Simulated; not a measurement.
# MnSi, r2SCAN: a self-consistent calculation at fixed positions

Program: an electronic-structure code (development build), plane waves with its own PAW datasets. The system is an isolated atom, molecule or cluster in a periodic box.

## Input

Lengths are in Å, energies in eV and positions fractional. Keys for the starting density, mixing and convergence are left out.

```yaml
crystal:
  lattice:
    - [11.464911, 0.0, 0.0]
    - [0.0, 10.990664, 0.0]
    - [0.0, 0.0, 11.494549]
  atoms:
    - { symbol: Mn, position: [0.947177, 0.333129, 0.721228] }
    - { symbol: Si, position: [0.144927, 0.260759, 0.864404] }
kpoints:
  mp_grid: { grid: [1, 1, 1], shift: [0.0, 0.0, 0.0] }
magnetization:
  spin_polarized: false
scf:
  occupations: { method: gaussian, width: 0.0482 }
  lower_state_search: "off"
hamiltonian:
  pseudopotentials: { kind: paw }
  xc: r2scan
basis:
  ecutwfc: 500
```

## Result

- Free energy: -4531.3765 eV per cell, -2265.6882 eV per atom (its zero depends on the PAW datasets)
- Energy extrapolated to zero smearing: -4531.3629 eV per cell
- Valence electrons: 19
- k-points at the start of the run: 1
- Spin: not polarised

Electrons near each atom are the smooth valence density's integral over a sphere (radii in Å: Mn 1.40, Si 1.40). The spheres may overlap, only waves up to 11 Å⁻¹ are summed, and the values aren't ionic charges.

| Atom | Electrons |
|---|---|
| Mn 1 | 13.74 |
| Si 2 | 2.55 |

Long-wave Fourier components of the smooth valence density, as its integral over the cell times exp(-iG·r), in electrons:

| h k l | d, Å | Re | Im |
|---|---|---|---|
| 0 0 1 | 11.495 | -0.13 | 17.0 |
| 1 0 0 | 11.465 | 16.0 | 1.75 |
| 0 1 0 | 10.991 | -7.42 | -16.2 |
| 1 0 1 | 8.117 | -3.47 | 12.2 |
| 1 0 -1 | 8.117 | 1.46 | -17.2 |
| 0 1 1 | 7.944 | 15.5 | -7.05 |
| 0 1 -1 | 7.944 | -13.4 | 7.01 |
| 1 1 0 | 7.934 | -5.44 | -15.6 |
| 1 -1 0 | 7.934 | -8.06 | 11.5 |
| 1 1 1 | 6.529 | 13.3 | -3.21 |
| 1 1 -1 | 6.529 | -15.6 | 5.69 |
| 1 -1 1 | 6.529 | -7.23 | -8.69 |
| 1 -1 -1 | 6.529 | 13.6 | 8.07 |
| 0 0 2 | 5.747 | -12.9 | -1.88 |

A later search on this cell and these settings reached a state 21 meV per atom lower, so the state above isn't the ground state.
